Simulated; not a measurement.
# Cd2Cr4O8, r2SCAN: a self-consistent calculation at fixed positions

Program: an electronic-structure code (development build), plane waves with its own PAW datasets. The cell is strained, with displaced atoms. It was generated, and needn't be a real material.

## Input

Lengths are in Å, energies in eV and positions fractional. Keys for the starting density, mixing and convergence are left out.

```yaml
crystal:
  lattice:
    - [0.001273, 4.203337, 4.223998]
    - [4.20615, -0.003222, 4.228493]
    - [4.209969, 4.21165, -0.00704]
  atoms:
    - { symbol: Cd, position: [0.004949, 0.994172, 0.009369] }
    - { symbol: Cd, position: [0.245006, 0.259286, 0.252475] }
    - { symbol: Cr, position: [0.634133, 0.632475, 0.620297] }
    - { symbol: Cr, position: [0.122272, 0.620715, 0.642283] }
    - { symbol: Cr, position: [0.627956, 0.635698, 0.115092] }
    - { symbol: Cr, position: [0.640038, 0.125463, 0.618296] }
    - { symbol: O, position: [0.392501, 0.377795, 0.382289] }
    - { symbol: O, position: [0.407279, 0.853475, 0.871033] }
    - { symbol: O, position: [0.382024, 0.376641, 0.849174] }
    - { symbol: O, position: [0.871694, 0.393533, 0.869921] }
    - { symbol: O, position: [0.839289, 0.384102, 0.398091] }
    - { symbol: O, position: [0.86366, 0.855303, 0.871776] }
    - { symbol: O, position: [0.382815, 0.845997, 0.390801] }
    - { symbol: O, position: [0.847086, 0.876926, 0.40711] }
kpoints:
  mp_grid: { grid: [4, 4, 4], shift: [0.0, 0.5, 0.5] }
magnetization:
  spin_polarized: false
scf:
  occupations: { method: fermi_dirac }
  lower_state_search: "off"
hamiltonian:
  pseudopotentials: { kind: paw }
  xc: r2scan
basis:
  ecutwfc: 500
```

## Result

- Free energy: -34613.3978 eV per cell, -2472.3856 eV per atom (its zero depends on the PAW datasets)
- Energy extrapolated to zero smearing: -34613.1192 eV per cell
- Valence electrons: 144
- k-points at the start of the run: 32
- Spin: not polarised

Electrons near each atom are the smooth valence density's integral over a sphere (radii in Å: Cd 1.40, Cr 1.40, O 0.95). The spheres may overlap, only waves up to 11 Å⁻¹ are summed, and the values aren't ionic charges.

| Atom | Electrons |
|---|---|
| Cd 1 | 19.54 |
| Cd 2 | 19.54 |
| Cr 3 | 13.95 |
| Cr 4 | 13.84 |
| Cr 5 | 13.93 |
| Cr 6 | 13.99 |
| O 7 | 5.78 |
| O 8 | 5.80 |
| O 9 | 5.78 |
| O 10 | 5.79 |
| O 11 | 5.81 |
| O 12 | 5.81 |
| O 13 | 5.76 |
| O 14 | 5.82 |

Long-wave Fourier components of the smooth valence density, as the integral over the cell of the density times exp(-iG·r), in electrons:

| h k l | d, Å | Re | Im |
|---|---|---|---|
| 0 0 1 | 4.875 | -1.79 | 2.30 |
| 0 1 0 | 4.869 | -2.43 | 3.23 |
| 1 1 1 | 4.864 | -2.11 | -2.69 |
| 1 0 0 | 4.862 | -1.04 | 3.94 |
| 1 1 0 | 4.230 | -1.72 | 0.50 |
| 1 0 1 | 4.209 | 0.38 | -1.71 |
| 0 1 1 | 4.207 | -1.97 | 0.82 |
| 0 1 -1 | 2.988 | 27.1 | 3.70 |
| 1 0 -1 | 2.984 | 27.6 | -2.72 |
| 1 2 1 | 2.982 | 27.2 | -1.42 |
| 2 1 1 | 2.979 | 27.3 | -0.76 |
| 1 1 2 | 2.978 | 27.0 | -5.21 |
| 1 -1 0 | 2.974 | 27.2 | 2.28 |
| 1 1 -1 | 2.551 | 22.0 | -21.6 |

This state isn't known to be the ground state. Spin polarisation was switched off, and a magnetic state may lie much lower.
